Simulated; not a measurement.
# Sn2Ti2Pt2, r2SCAN: a self-consistent calculation at fixed positions

Program: an electronic-structure code (development build), plane waves with its own PAW datasets. The cell is a slab in vacuum. It was generated, and needn't be a real material.

## Input

Lengths are in Å, energies in eV and positions fractional. Keys for the starting density, mixing and convergence are left out.

```yaml
crystal:
  lattice:
    - [7.687367, 0.0, 0.0]
    - [1.238975, 4.212068, 0.0]
    - [0.0, 0.0, 15.028294]
  atoms:
    - { symbol: Sn, position: [0.840993, 0.703407, 0.093227] }
    - { symbol: Sn, position: [0.268861, 0.981, 0.220697] }
    - { symbol: Ti, position: [0.104114, 0.079635, 0.029347] }
    - { symbol: Ti, position: [0.565581, 0.345292, 0.164042] }
    - { symbol: Pt, position: [0.46702, 0.912113, 0.064697] }
    - { symbol: Pt, position: [0.916183, 0.154379, 0.18196] }
kpoints:
  mp_grid: { grid: [3, 4, 1], shift: [0.5, 0.5, 0.0] }
magnetization:
  spin_polarized: false
scf:
  occupations: { method: methfessel_paxton, width: 0.0716 }
  lower_state_search: "off"
hamiltonian:
  pseudopotentials: { kind: paw }
  xc: r2scan
basis:
  ecutwfc: 500
```

## Result

- Free energy: -42156.1419 eV per cell, -7026.0236 eV per atom (its zero depends on the PAW datasets)
- Energy extrapolated to zero smearing: -42156.1393 eV per cell
- Valence electrons: 88
- k-points at the start of the run: 6
- Spin: not polarised

Electrons near each atom are the smooth valence density's integral over a sphere (radii in Å: Sn 1.40, Ti 1.40, Pt 1.40). The spheres may overlap, only waves up to 11 Å⁻¹ are summed, and the values aren't ionic charges.

| Atom | Electrons |
|---|---|
| Sn 1 | 12.32 |
| Sn 2 | 12.17 |
| Ti 3 | 10.49 |
| Ti 4 | 10.56 |
| Pt 5 | 16.92 |
| Pt 6 | 17.10 |

Long-wave Fourier components of the smooth valence density, as the integral over the cell of the density times exp(-iG·r), in electrons:

| h k l | d, Å | Re | Im |
|---|---|---|---|
| 0 0 1 | 15.028 | 54.8 | -56.2 |
| 0 0 2 | 7.514 | -1.33 | -54.2 |
| 1 0 0 | 7.375 | 2.00 | 0.80 |
| 1 0 1 | 6.621 | 1.84 | 0.52 |
| 1 0 -1 | 6.621 | -2.52 | 4.71 |
| 1 0 2 | 5.263 | 5.71 | 0.41 |
| 1 0 -2 | 5.263 | -13.2 | -0.85 |
| 0 0 3 | 5.009 | -18.6 | -17.1 |
| 0 1 0 | 4.212 | 29.5 | -4.52 |
| 1 1 0 | 4.204 | 3.50 | -26.2 |
| 1 0 3 | 4.144 | 7.40 | -5.95 |
| 1 0 -3 | 4.144 | -12.0 | -18.0 |
| 0 1 1 | 4.056 | 10.4 | -14.7 |
| 0 1 -1 | 4.056 | 25.8 | 19.4 |

This state isn't known to be the ground state.
